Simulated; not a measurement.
# Sb2Fe2I4Hg4, PBEsol: a self-consistent calculation at fixed positions

Program: an electronic-structure code (development build), plane waves with its own PAW datasets. The cell is a known structure type with other elements put in, then strained and with its atoms displaced. It was generated, and needn't be a real material.

## Input

Lengths are in Å, energies in eV and positions fractional. Keys for the starting density, mixing and convergence are left out.

```yaml
crystal:
  lattice:
    - [0.000135, 6.368834, 5.8e-05]
    - [7.647602, -3.184254, -5.0e-06]
    - [1.696013, -2.6e-05, -6.854689]
  atoms:
    - { symbol: Sb, position: [0.189377, 0.006123, 0.746827] }
    - { symbol: Sb, position: [0.815081, 0.003966, 0.248704] }
    - { symbol: Fe, position: [0.495976, 0.497965, 0.99976] }
    - { symbol: Fe, position: [0.003424, 0.497246, 0.50254] }
    - { symbol: I, position: [0.733104, 0.39206, 0.818643] }
    - { symbol: I, position: [0.364926, 0.610669, 0.687565] }
    - { symbol: I, position: [0.257531, 0.608575, 0.185614] }
    - { symbol: I, position: [0.660381, 0.396637, 0.315461] }
    - { symbol: Hg, position: [0.176114, 0.186953, 0.028981] }
    - { symbol: Hg, position: [0.991825, 0.808147, 0.46426] }
    - { symbol: Hg, position: [0.81639, 0.800092, 0.964445] }
    - { symbol: Hg, position: [0.01525, 0.19112, 0.521229] }
kpoints:
  mp_grid: { grid: [3, 3, 3], shift: [0.0, 0.5, 0.0] }
magnetization:
  spin_polarized: false
scf:
  occupations: { method: fermi_dirac }
  lower_state_search: "off"
hamiltonian:
  pseudopotentials: { kind: paw }
  xc: pbesol
basis:
  ecutwfc: 420
```

## Result

- Free energy: -106111.0657 eV per cell, -8842.5888 eV per atom (its zero depends on the PAW datasets)
- Energy extrapolated to zero smearing: -106110.8609 eV per cell
- Valence electrons: 210
- k-points at the start of the run: 14
- Spin: not polarised

Electrons near each atom are the smooth valence density's integral over a sphere (radii in Å: Sb 1.40, Fe 1.40, I 1.40, Hg 1.40). The spheres may overlap, only waves up to 11 Å⁻¹ are summed, and the values aren't ionic charges.

| Atom | Electrons |
|---|---|
| Sb 1 | 13.24 |
| Sb 2 | 13.26 |
| Fe 3 | 16.01 |
| Fe 4 | 15.88 |
| I 5 | 15.13 |
| I 6 | 15.13 |
| I 7 | 15.13 |
| I 8 | 15.13 |
| Hg 9 | 18.74 |
| Hg 10 | 18.70 |
| Hg 11 | 18.70 |
| Hg 12 | 18.75 |

Long-wave Fourier components of the smooth valence density, as its integral over the cell times exp(-iG·r), in electrons:

| h k l | d, Å | Re | Im |
|---|---|---|---|
| 0 1 0 | 7.424 | -25.2 | -0.15 |
| 0 0 1 | 6.855 | 0.16 | -0.68 |
| 1 0 0 | 5.853 | 39.8 | 0.08 |
| 1 -1 0 | 5.853 | 42.2 | -0.51 |
| 0 1 1 | 5.775 | -1.44 | -0.04 |
| 1 0 1 | 4.675 | -28.9 | -2.96 |
| 1 -1 -1 | 4.675 | 27.1 | -3.16 |
| 0 1 -1 | 4.524 | -0.27 | 0.80 |
| 1 0 -1 | 4.257 | -49.9 | 4.36 |
| 1 -1 1 | 4.256 | 50.2 | 1.63 |
| 1 1 0 | 3.908 | 36.1 | -3.28 |
| 1 -2 0 | 3.908 | 34.9 | 0.03 |
| 0 2 0 | 3.712 | 12.9 | -2.69 |
| 1 1 1 | 3.711 | 25.1 | -0.56 |

This state isn't known to be the ground state.
